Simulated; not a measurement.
# MgSnNi2, PBE: a self-consistent calculation at fixed positions

Program: an electronic-structure code (development build), plane waves with its own PAW datasets. The cell matches entry 1522736 of the Crystallography Open Database, at 1.036 times its volume per atom.

## Input

Lengths are in Å, energies in eV and positions fractional. Keys for the starting density, mixing and convergence are left out.

```yaml
crystal:
  lattice:
    - [0.0, 3.085152, 3.085152]
    - [3.085152, 0.0, 3.085152]
    - [3.085152, 3.085152, 0.0]
  atoms:
    - { symbol: Mg, position: [0.5, 0.5, 0.5] }
    - { symbol: Sn, position: [0.0, 0.0, 0.0] }
    - { symbol: Ni, position: [0.25, 0.25, 0.25] }
    - { symbol: Ni, position: [0.75, 0.75, 0.75] }
kpoints:
  mp_grid: { grid: [5, 5, 5], shift: [0.0, 0.0, 0.0] }
magnetization:
  spin_polarized: false
scf:
  occupations: { method: fermi_dirac }
  lower_state_search: "off"
hamiltonian:
  pseudopotentials: { kind: paw }
  xc: pbe
basis:
  ecutwfc: 420
```

## Result

- Free energy: -19628.5435 eV per cell, -4907.1359 eV per atom (its zero depends on the PAW datasets)
- Energy extrapolated to zero smearing: -19628.5061 eV per cell
- Valence electrons: 60
- k-points at the start of the run: 10
- Spin: not polarised

Electrons near each atom are the smooth valence density's integral over a sphere (radii in Å: Mg 1.40, Sn 1.40, Ni 1.38). The spheres may overlap, only waves up to 11 Å⁻¹ are summed, and the values aren't ionic charges.

| Atom | Electrons |
|---|---|
| Mg 1 | 9.16 |
| Sn 2 | 12.38 |
| Ni 3 | 17.72 |
| Ni 4 | 17.72 |

Long-wave Fourier components of the smooth valence density, as its integral over the cell times exp(-iG·r), in electrons:

| h k l | d, Å | Re | Im |
|---|---|---|---|
| 0 0 1 | 3.562 | 1.66 | 0.00 |
| 0 1 0 | 3.562 | 1.66 | 0.00 |
| 1 0 0 | 3.562 | 1.66 | 0.00 |
| 1 1 1 | 3.562 | 1.66 | 0.00 |
| 0 1 1 | 3.085 | -12.1 | 0.00 |
| 1 0 1 | 3.085 | -12.1 | 0.00 |
| 1 1 0 | 3.085 | -12.1 | 0.00 |
| 0 1 -1 | 2.182 | 34.3 | 0.00 |
| 1 0 -1 | 2.182 | 34.3 | 0.00 |
| 1 1 2 | 2.182 | 34.3 | 0.00 |
| 1 2 1 | 2.182 | 34.3 | 0.00 |
| 1 -1 0 | 2.182 | 34.3 | 0.00 |
| 2 1 1 | 2.182 | 34.3 | 0.00 |
| 0 1 2 | 1.860 | -0.78 | 0.00 |

This state isn't known to be the ground state.
